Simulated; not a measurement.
# Ga12Mo2, r2SCAN: a self-consistent calculation at fixed positions

Program: an electronic-structure code (development build), plane waves with its own PAW datasets. The cell is a known structure type with other elements put in, then strained and with its atoms displaced. It was generated, and needn't be a real material.

## Input

Lengths are in Å, energies in eV and positions fractional. Keys for the starting density, mixing and convergence are left out.

```yaml
crystal:
  lattice:
    - [5.755766, -0.001557, 0.006267]
    - [-0.001557, 5.792953, 0.088582]
    - [0.007956, 0.112444, 7.461726]
  atoms:
    - { symbol: Ga, position: [0.004846, 0.986898, 0.160341] }
    - { symbol: Ga, position: [0.003243, 0.996582, 0.843649] }
    - { symbol: Ga, position: [0.497393, 0.501081, 0.845302] }
    - { symbol: Ga, position: [0.498041, 0.49959, 0.167026] }
    - { symbol: Ga, position: [0.681124, 0.190119, 0.351441] }
    - { symbol: Ga, position: [0.81373, 0.681003, 0.33865] }
    - { symbol: Ga, position: [0.30625, 0.818152, 0.345801] }
    - { symbol: Ga, position: [0.193621, 0.315453, 0.344472] }
    - { symbol: Ga, position: [0.686439, 0.819369, 0.649196] }
    - { symbol: Ga, position: [0.820754, 0.314754, 0.646904] }
    - { symbol: Ga, position: [0.311034, 0.187004, 0.652911] }
    - { symbol: Ga, position: [0.180389, 0.687491, 0.653809] }
    - { symbol: Mo, position: [0.998823, 0.503193, 0.003592] }
    - { symbol: Mo, position: [0.493395, 0.995486, 0.99894] }
kpoints:
  mp_grid: { grid: [3, 3, 3], shift: [0.5, 0.0, 0.0] }
magnetization:
  spin_polarized: false
scf:
  occupations: { method: fermi_dirac }
  lower_state_search: "off"
hamiltonian:
  pseudopotentials: { kind: paw }
  xc: r2scan
basis:
  ecutwfc: 500
```

## Result

- Free energy: -55412.7667 eV per cell, -3958.0548 eV per atom (its zero depends on the PAW datasets)
- Energy extrapolated to zero smearing: -55412.5715 eV per cell
- Valence electrons: 184
- k-points at the start of the run: 14
- Spin: not polarised

Electrons near each atom are the smooth valence density's integral over a sphere (radii in Å: Ga 1.40, Mo 1.40). The spheres may overlap, only waves up to 11 Å⁻¹ are summed, and the values aren't ionic charges.

| Atom | Electrons |
|---|---|
| Ga 1 | 12.32 |
| Ga 2 | 12.29 |
| Ga 3 | 12.24 |
| Ga 4 | 12.34 |
| Ga 5 | 12.09 |
| Ga 6 | 12.15 |
| Ga 7 | 12.16 |
| Ga 8 | 12.13 |
| Ga 9 | 12.06 |
| Ga 10 | 12.06 |
| Ga 11 | 12.10 |
| Ga 12 | 12.10 |
| Mo 13 | 12.28 |
| Mo 14 | 12.29 |

Long-wave Fourier components of the smooth valence density, as its integral over the cell times exp(-iG·r), in electrons:

| h k l | d, Å | Re | Im |
|---|---|---|---|
| 0 0 1 | 7.459 | -4.30 | -1.59 |
| 0 1 0 | 5.791 | -0.14 | 1.37 |
| 1 0 0 | 5.756 | 0.72 | -1.98 |
| 0 1 1 | 4.643 | 0.64 | 3.65 |
| 1 0 1 | 4.562 | 0.17 | -0.20 |
| 1 0 -1 | 4.552 | 0.21 | -1.81 |
| 0 1 -1 | 4.508 | -0.56 | 0.69 |
| 1 -1 0 | 4.083 | 9.26 | -3.23 |
| 1 1 0 | 4.081 | 8.87 | 0.80 |
| 0 0 2 | 3.730 | -26.0 | -0.17 |
| 1 1 1 | 3.615 | 10.2 | -0.84 |
| 1 -1 -1 | 3.612 | 13.3 | 0.17 |
| 1 -1 1 | 3.552 | 8.36 | -1.31 |
| 1 1 -1 | 3.546 | 9.38 | 0.10 |

This state isn't known to be the ground state.
